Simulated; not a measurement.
# La2, PBE0 with spin-orbit coupling: a self-consistent calculation at fixed positions

Program: an electronic-structure code (development build), plane waves with its own PAW datasets. The cell is a known structure type with other elements put in, then strained and with its atoms displaced. It was generated, and needn't be a real material.

## Input

Lengths are in Å, energies in eV and positions fractional. Keys for the starting density, mixing and convergence are left out.

```yaml
crystal:
  lattice:
    - [4.471904, -0.009728, -0.025312]
    - [-2.244377, 3.766132, -0.052916]
    - [-0.041438, -0.123954, 7.338595]
  atoms:
    - { symbol: La, position: [0.370839, 0.709202, 0.290222] }
    - { symbol: La, position: [0.59049, 0.396319, 0.744147] }
kpoints:
  mp_grid: { grid: [3, 3, 1], shift: [0, 0, 0] }
magnetization:
  noncollinear: true
  spin_orbit: true
scf:
  occupations: { method: fermi_dirac }
hamiltonian:
  pseudopotentials: { kind: paw_fr }
  xc: pbe0
basis:
  ecutwfc: 420
```

## Result

The hybrid ran on the mesh above. Its free energy and density were then corrected to a 5×5×3 mesh, by adding the change that a PBE run showed between the two meshes.

- Free energy: -12502.5432 eV per cell, -6251.2716 eV per atom (its zero depends on the PAW datasets)
- Valence electrons: 22
- k-points at the start of the run: 5
- Spin: spinor wavefunctions, with every site's spin moment under 0.01 μB

Electrons near each atom are the smooth valence density's integral over a sphere (radii in Å: La 1.40). The spheres may overlap, only waves up to 11 Å⁻¹ are summed, and the values aren't ionic charges.

| Atom | Electrons |
|---|---|
| La 1 | 7.99 |
| La 2 | 7.99 |

Long-wave Fourier components of the smooth valence density, as its integral over the cell times exp(-iG·r), in electrons:

| h k l | d, Å | Re | Im |
|---|---|---|---|
| 0 0 1 | 7.335 | -2.63 | 0.28 |
| 1 -1 0 | 3.851 | -1.04 | -0.51 |
| 1 0 0 | 3.835 | -8.33 | -1.02 |
| 0 1 0 | 3.760 | -5.55 | 1.91 |
| 0 0 2 | 3.667 | -9.61 | 2.11 |
| 1 0 -1 | 3.438 | 6.82 | 1.59 |
| 1 -1 1 | 3.421 | 8.83 | 3.17 |
| 1 -1 -1 | 3.399 | -7.64 | -4.80 |
| 0 1 -1 | 3.393 | -6.71 | 1.53 |
| 1 0 1 | 3.361 | -4.75 | -0.06 |
| 0 1 1 | 3.300 | 7.29 | -3.43 |
| 1 0 -2 | 2.688 | 3.57 | 1.25 |
| 0 1 -2 | 2.671 | 4.96 | -0.57 |
| 1 -1 2 | 2.666 | -1.05 | -0.25 |

This state isn't known to be the ground state.
